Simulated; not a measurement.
# Nb2S2C, a composed functional: a self-consistent calculation at fixed positions

Program: an electronic-structure code (development build), plane waves with its own PAW datasets. The cell is strained, with displaced atoms. It was generated, and needn't be a real material.

## Input

Lengths are in Å, energies in eV and positions fractional. Keys for the starting density, mixing and convergence are left out.

```yaml
crystal:
  lattice:
    - [3.343915, 0.048191, 0.032]
    - [-1.630223, 2.856173, -0.023198]
    - [0.083665, -0.02173, 8.910937]
  atoms:
    - { symbol: Nb, position: [0.414229, 0.779577, 0.134416], spin: 1.0 }
    - { symbol: Nb, position: [0.722303, 0.386847, 0.883518], spin: 1.0 }
    - { symbol: S, position: [0.363587, 0.727466, 0.64431] }
    - { symbol: S, position: [0.770279, 0.389593, 0.321631] }
    - { symbol: C, position: [0.018759, 0.989407, 0.981567] }
kpoints:
  mp_grid: { grid: [4, 4, 1], shift: [0, 0, 0] }
magnetization:
  spin_polarized: true
scf:
  occupations: { method: fermi_dirac }
hamiltonian:
  pseudopotentials: { kind: paw }
  xc:
    exchange: pbe
    correlation: pbe
    exx: { coeff: 0.382, omega: 0.261 }
basis:
  ecutwfc: 420
```

## Result

The hybrid ran on the mesh above. Its free energy and density were then corrected to a 6×6×2 mesh, by adding the change that a PBE run showed between the two meshes.

- Free energy: -11169.9880 eV per cell, -2233.9976 eV per atom (its zero depends on the PAW datasets)
- Valence electrons: 42
- k-points at the start of the run: 10
- Spin: collinear, with every site's spin moment under 0.01 μB

Electrons near each atom are the smooth valence density's integral over a sphere (radii in Å: Nb 1.40, S 1.32, C 1.06). The spheres may overlap, only waves up to 11 Å⁻¹ are summed, and the values aren't ionic charges.

| Atom | Electrons |
|---|---|
| Nb 1 | 11.39 |
| Nb 2 | 11.56 |
| S 3 | 5.02 |
| S 4 | 5.35 |
| C 5 | 4.13 |

Long-wave Fourier components of the smooth valence density, as its integral over the cell times exp(-iG·r), in electrons:

| h k l | d, Å | Re | Im |
|---|---|---|---|
| 0 0 1 | 8.910 | 14.7 | -1.11 |
| 0 0 2 | 4.455 | -0.53 | -0.06 |
| 0 0 3 | 2.970 | -2.11 | 4.02 |
| 1 0 0 | 2.928 | -5.66 | 3.47 |
| 0 1 0 | 2.879 | -3.55 | 3.04 |
| 1 -1 0 | 2.855 | -8.47 | -1.01 |
| 1 0 1 | 2.793 | -4.31 | 4.37 |
| 1 0 -1 | 2.770 | 1.61 | 0.16 |
| 0 1 -1 | 2.744 | -3.61 | 2.77 |
| 0 1 1 | 2.736 | 4.42 | -1.86 |
| 1 -1 1 | 2.734 | 2.87 | -0.09 |
| 1 -1 -1 | 2.704 | -5.45 | -3.12 |
| 1 0 2 | 2.463 | -7.82 | 5.15 |
| 1 0 -2 | 2.431 | 12.1 | -5.06 |

This state isn't known to be the ground state.
